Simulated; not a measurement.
# Ga8B2Y2ScAu2In, r2SCAN: a self-consistent calculation at fixed positions

Program: an electronic-structure code (development build), plane waves with its own PAW datasets. The cell is a stack of two films. It was generated, and needn't be a real material.

## Input

Lengths are in Å, energies in eV and positions fractional. Keys for the starting density, mixing and convergence are left out.

```yaml
crystal:
  lattice:
    - [4.974813, 0.00741, 0.007287]
    - [2.493822, 4.305393, -0.001136]
    - [0.019173, -0.014522, 13.060077]
  atoms:
    - { symbol: Ga, position: [0.781886, 0.352969, 0.074664] }
    - { symbol: Ga, position: [0.051778, 0.624245, 0.079591] }
    - { symbol: B, position: [0.768924, 0.370296, 0.409702] }
    - { symbol: B, position: [0.090044, 0.608805, 0.433518] }
    - { symbol: "Y", position: [0.442354, 0.946779, 0.079547] }
    - { symbol: Ga, position: [0.846086, 0.456915, 0.278297] }
    - { symbol: Ga, position: [0.921466, 0.989731, 0.273408] }
    - { symbol: Ga, position: [0.427139, 0.435083, 0.276369] }
    - { symbol: Ga, position: [0.393087, 0.49919, 0.515057] }
    - { symbol: Ga, position: [0.938331, 0.997674, 0.541685] }
    - { symbol: Ga, position: [0.915447, 0.491451, 0.525697] }
    - { symbol: "Y", position: [0.364332, 0.017164, 0.40412] }
    - { symbol: Sc, position: [0.680445, 0.066181, 0.841574] }
    - { symbol: Au, position: [0.28437, 0.714239, 0.803495] }
    - { symbol: Au, position: [0.004795, 0.346624, 0.927686] }
    - { symbol: In, position: [0.014897, 0.391192, 0.718726] }
kpoints:
  mp_grid: { grid: [4, 4, 2], shift: [0.5, 0.5, 0.5] }
magnetization:
  spin_polarized: false
scf:
  occupations: { method: methfessel_paxton, width: 0.1995 }
  lower_state_search: "off"
hamiltonian:
  pseudopotentials: { kind: paw }
  xc: r2scan
basis:
  ecutwfc: 500
```

## Result

- Free energy: -72425.6507 eV per cell, -4526.6032 eV per atom (its zero depends on the PAW datasets)
- Energy extrapolated to zero smearing: -72425.6545 eV per cell
- Valence electrons: 194
- k-points at the start of the run: 16
- Spin: not polarised

Electrons near each atom are the smooth valence density's integral over a sphere (radii in Å: Ga 1.40, B 1.15, Y 1.40, Sc 1.40, Au 1.40, In 1.40). The spheres may overlap, only waves up to 11 Å⁻¹ are summed, and the values aren't ionic charges.

| Atom | Electrons |
|---|---|
| Ga 1 | 12.69 |
| Ga 2 | 12.33 |
| B 3 | 3.30 |
| B 4 | 3.54 |
| Y 5 | 9.06 |
| Ga 6 | 12.96 |
| Ga 7 | 12.47 |
| Ga 8 | 12.56 |
| Ga 9 | 13.05 |
| Ga 10 | 12.41 |
| Ga 11 | 13.30 |
| Y 12 | 9.14 |
| Sc 13 | 9.39 |
| Au 14 | 17.85 |
| Au 15 | 18.19 |
| In 16 | 11.53 |

Long-wave Fourier components of the smooth valence density, as its integral over the cell times exp(-iG·r), in electrons:

| h k l | d, Å | Re | Im |
|---|---|---|---|
| 0 0 1 | 13.060 | 0.33 | -9.77 |
| 0 0 2 | 6.530 | 6.69 | 13.4 |
| 0 0 3 | 4.353 | -19.9 | 3.77 |
| 1 1 0 | 4.312 | 11.6 | -8.38 |
| 0 1 0 | 4.302 | -35.1 | -13.5 |
| 1 0 0 | 4.301 | 37.3 | 3.11 |
| 1 1 1 | 4.096 | -8.50 | -13.5 |
| 1 1 -1 | 4.093 | -13.5 | -5.70 |
| 1 0 1 | 4.090 | 19.9 | 9.22 |
| 0 1 -1 | 4.088 | 5.37 | -5.14 |
| 0 1 1 | 4.083 | -6.02 | -1.36 |
| 1 0 -1 | 4.081 | -11.3 | -3.93 |
| 1 1 2 | 3.601 | -12.1 | -3.51 |
| 1 0 2 | 3.598 | 18.5 | -5.33 |

This state isn't known to be the ground state.
